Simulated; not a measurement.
# TaF3K, PBE: a self-consistent calculation at fixed positions

Program: an electronic-structure code (development build), plane waves with its own PAW datasets. The cell is a known structure type with other elements put in, at an estimated volume. It was generated, and needn't be a real material.

## Input

Lengths are in Å, energies in eV and positions fractional. Keys for the starting density, mixing and convergence are left out.

```yaml
crystal:
  lattice:
    - [4.137843, 0.0, 0.0]
    - [0.0, 4.137843, 0.0]
    - [0.0, 0.0, 4.137843]
  atoms:
    - { symbol: Ta, position: [0.5, 0.5, 0.5] }
    - { symbol: F, position: [0.5, 0.5, 0.0] }
    - { symbol: F, position: [0.0, 0.5, 0.5] }
    - { symbol: F, position: [0.5, 0.0, 0.5] }
    - { symbol: K, position: [0.0, 0.0, 0.0] }
kpoints:
  mp_grid: { grid: [4, 4, 4], shift: [0.0, 0.0, 0.0] }
magnetization:
  spin_polarized: false
scf:
  occupations: { method: fermi_dirac, width: 0.0573 }
  lower_state_search: "off"
hamiltonian:
  pseudopotentials: { kind: paw }
  xc: pbe
basis:
  ecutwfc: 420
```

## Result

- Free energy: -13895.3402 eV per cell, -2779.0680 eV per atom (its zero depends on the PAW datasets)
- Energy extrapolated to zero smearing: -13895.3028 eV per cell
- Valence electrons: 43
- k-points at the start of the run: 10
- Spin: not polarised

Electrons near each atom are the smooth valence density's integral over a sphere (radii in Å: Ta 1.40, F 0.96, K 1.40). The spheres may overlap, only waves up to 11 Å⁻¹ are summed, and the values aren't ionic charges.

| Atom | Electrons |
|---|---|
| Ta 1 | 11.70 |
| F 2 | 6.78 |
| F 3 | 6.78 |
| F 4 | 6.78 |
| K 5 | 7.88 |

Long-wave Fourier components of the smooth valence density, as its integral over the cell times exp(-iG·r), in electrons:

| h k l | d, Å | Re | Im |
|---|---|---|---|
| 0 0 1 | 4.138 | -8.65 | 0.00 |
| 0 1 0 | 4.138 | -8.65 | 0.00 |
| 1 0 0 | 4.138 | -8.65 | 0.00 |
| 0 1 1 | 2.926 | 6.02 | 0.00 |
| 0 1 -1 | 2.926 | 6.02 | 0.00 |
| 1 0 1 | 2.926 | 6.02 | 0.00 |
| 1 0 -1 | 2.926 | 6.02 | 0.00 |
| 1 1 0 | 2.926 | 6.02 | 0.00 |
| 1 -1 0 | 2.926 | 6.02 | 0.00 |
| 1 1 1 | 2.389 | 13.1 | 0.00 |
| 1 1 -1 | 2.389 | 13.1 | 0.00 |
| 1 -1 1 | 2.389 | 13.1 | 0.00 |
| 1 -1 -1 | 2.389 | 13.1 | 0.00 |
| 0 0 2 | 2.069 | 19.2 | 0.00 |

This state isn't known to be the ground state.
